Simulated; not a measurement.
# N9Ta2Na2Ca3, r2SCAN: a self-consistent calculation at fixed positions

Program: an electronic-structure code (development build), plane waves with its own PAW datasets. The cell is a known structure type with other elements put in, at an estimated volume. It was generated, and needn't be a real material.

## Input

Lengths are in Å, energies in eV and positions fractional. Keys for the starting density, mixing and convergence are left out.

```yaml
crystal:
  lattice:
    - [2.840551, 4.919979, 0.0]
    - [-2.840551, 4.919979, 0.0]
    - [-2.840551, 1.63999, 7.819257]
  atoms:
    - { symbol: "N", position: [0.1574, 0.0548, 0.312] }
    - { symbol: "N", position: [0.7878, 0.8454, 0.312] }
    - { symbol: "N", position: [0.3668, 0.4758, 0.312] }
    - { symbol: "N", position: [0.2122, 0.9452, 0.688] }
    - { symbol: "N", position: [0.6332, 0.1546, 0.688] }
    - { symbol: "N", position: [0.8426, 0.5242, 0.688] }
    - { symbol: "N", position: [0.2617, 0.7383, 0.0] }
    - { symbol: "N", position: [0.0, 0.2617, 0.0] }
    - { symbol: "N", position: [0.7383, 0.0, 0.0] }
    - { symbol: Ta, position: [0.06481, 0.87038, 0.19443] }
    - { symbol: Ta, position: [0.93519, 0.12962, 0.80557] }
    - { symbol: Na, position: [0.202, 0.596, 0.606] }
    - { symbol: Na, position: [0.798, 0.404, 0.394] }
    - { symbol: Ca, position: [0.36845, 0.2631, 0.10535] }
    - { symbol: Ca, position: [0.63155, 0.7369, 0.89465] }
    - { symbol: Ca, position: [0.5, 0.0, 0.5] }
kpoints:
  mp_grid: { grid: [4, 4, 3], shift: [0.0, 0.5, 0.5] }
magnetization:
  spin_polarized: false
scf:
  occupations: { method: fermi_dirac }
  lower_state_search: "off"
hamiltonian:
  pseudopotentials: { kind: paw }
  xc: r2scan
basis:
  ecutwfc: 500
```

## Result

- Free energy: -31795.1734 eV per cell, -1987.1983 eV per atom (its zero depends on the PAW datasets)
- Energy extrapolated to zero smearing: -31794.9884 eV per cell
- Valence electrons: 119
- k-points at the start of the run: 16
- Spin: not polarised

Electrons near each atom are the smooth valence density's integral over a sphere (radii in Å: N 1.02, Ta 1.40, Na 1.40, Ca 1.40). The spheres may overlap, only waves up to 11 Å⁻¹ are summed, and the values aren't ionic charges.

| Atom | Electrons |
|---|---|
| N 1 | 4.81 |
| N 2 | 4.81 |
| N 3 | 4.81 |
| N 4 | 4.81 |
| N 5 | 4.81 |
| N 6 | 4.81 |
| N 7 | 4.80 |
| N 8 | 4.80 |
| N 9 | 4.80 |
| Ta 10 | 12.35 |
| Ta 11 | 12.35 |
| Na 12 | 8.43 |
| Na 13 | 8.43 |
| Ca 14 | 8.80 |
| Ca 15 | 8.80 |
| Ca 16 | 8.80 |

Long-wave Fourier components of the smooth valence density, as its integral over the cell times exp(-iG·r), in electrons:

| h k l | d, Å | Re | Im |
|---|---|---|---|
| 0 0 1 | 7.819 | 3.12 | 0.00 |
| 1 0 0 | 4.815 | 8.88 | 0.00 |
| 0 1 1 | 4.815 | 8.88 | 0.00 |
| 1 1 0 | 4.815 | 8.88 | 0.00 |
| 0 1 0 | 4.537 | 14.5 | 0.00 |
| 1 0 -1 | 4.537 | 14.5 | 0.00 |
| 1 1 1 | 4.537 | 14.5 | 0.00 |
| 0 0 2 | 3.910 | -4.46 | 0.00 |
| 1 0 1 | 3.769 | -3.78 | 0.00 |
| 1 1 -1 | 3.769 | -3.78 | 0.00 |
| 0 1 2 | 3.769 | -3.78 | 0.00 |
| 0 1 -1 | 3.395 | 7.33 | 0.00 |
| 1 0 -2 | 3.395 | 7.33 | 0.00 |
| 1 1 2 | 3.395 | 7.33 | 0.00 |

This state isn't known to be the ground state.
